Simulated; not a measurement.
# Na2S4Cr2, r2SCAN: a self-consistent calculation at fixed positions

Program: an electronic-structure code (development build), plane waves with its own PAW datasets. The cell matches entry 1538537 of the Crystallography Open Database, at 0.971 times its volume per atom.

## Input

Lengths are in Å, energies in eV and positions fractional. Keys for the starting density, mixing and convergence are left out.

```yaml
crystal:
  lattice:
    - [3.49962561, 2.0205139, 12.86695682]
    - [-1.7498128, 1.01025695, 6.43347841]
    - [0.0, -2.0205139, 6.43347841]
  atoms:
    - { symbol: Na, position: [0.25, 0.5, 0.5] }
    - { symbol: Na, position: [0.75, 0.5, 0.5] }
    - { symbol: S, position: [0.1315, 0.263, 0.263] }
    - { symbol: S, position: [0.6315, 0.263, 0.263] }
    - { symbol: S, position: [0.3685, 0.737, 0.737] }
    - { symbol: S, position: [0.8685, 0.737, 0.737] }
    - { symbol: Cr, position: [0.0, 0.0, 0.0] }
    - { symbol: Cr, position: [0.5, 0.0, 0.0] }
kpoints:
  mp_grid: { grid: [3, 6, 6], shift: [0.5, 0.0, 0.0] }
magnetization:
  spin_polarized: true
scf:
  occupations: { method: fermi_dirac }
hamiltonian:
  pseudopotentials: { kind: paw }
  xc: r2scan
basis:
  ecutwfc: 500
```

## Result

- Free energy: -13375.9349 eV per cell, -1671.9919 eV per atom (its zero depends on the PAW datasets)
- Energy extrapolated to zero smearing: -13375.9349 eV per cell
- Valence electrons: 70
- k-points at the start of the run: 34
- Spin: collinear
- Total spin moment of the cell: about 6.0 μB

Electrons near each atom are the smooth valence density's integral over a sphere (radii in Å: Na 1.40, S 1.32, Cr 1.40). The spheres may overlap, only waves up to 11 Å⁻¹ are summed, and the values aren't ionic charges. The spin moments are the program's own, from other spheres that don't overlap.

| Atom | Electrons | Spin moment, μB |
|---|---|---|
| Na 1 | 8.39 | 0.00 |
| Na 2 | 8.39 | 0.00 |
| S 3 | 5.49 | -0.05 |
| S 4 | 5.49 | -0.05 |
| S 5 | 5.49 | -0.05 |
| S 6 | 5.49 | -0.05 |
| Cr 7 | 13.30 | 2.80 |
| Cr 8 | 13.30 | 2.80 |

Long-wave Fourier components of the smooth valence density, as its integral over the cell times exp(-iG·r), in electrons:

| h k l | d, Å | Re | Im |
|---|---|---|---|
| 2 1 1 | 6.434 | 13.7 | 0.00 |
| 4 2 2 | 3.217 | 22.5 | 0.00 |
| 0 0 1 | 2.994 | 4.46 | 0.00 |
| 0 1 0 | 2.994 | 4.46 | 0.00 |
| 2 0 0 | 2.994 | 4.46 | 0.00 |
| 2 1 0 | 2.892 | 21.4 | 0.00 |
| 2 0 1 | 2.892 | 21.4 | 0.00 |
| 0 1 1 | 2.892 | 21.4 | 0.00 |
| 2 1 2 | 2.567 | 36.4 | 0.00 |
| 2 2 1 | 2.567 | 36.4 | 0.00 |
| 4 1 1 | 2.567 | 36.4 | 0.00 |
| 4 1 2 | 2.384 | 1.25 | 0.00 |
| 4 2 1 | 2.384 | 1.25 | 0.00 |
| 2 2 2 | 2.384 | 1.25 | 0.00 |

This state isn't known to be the ground state.
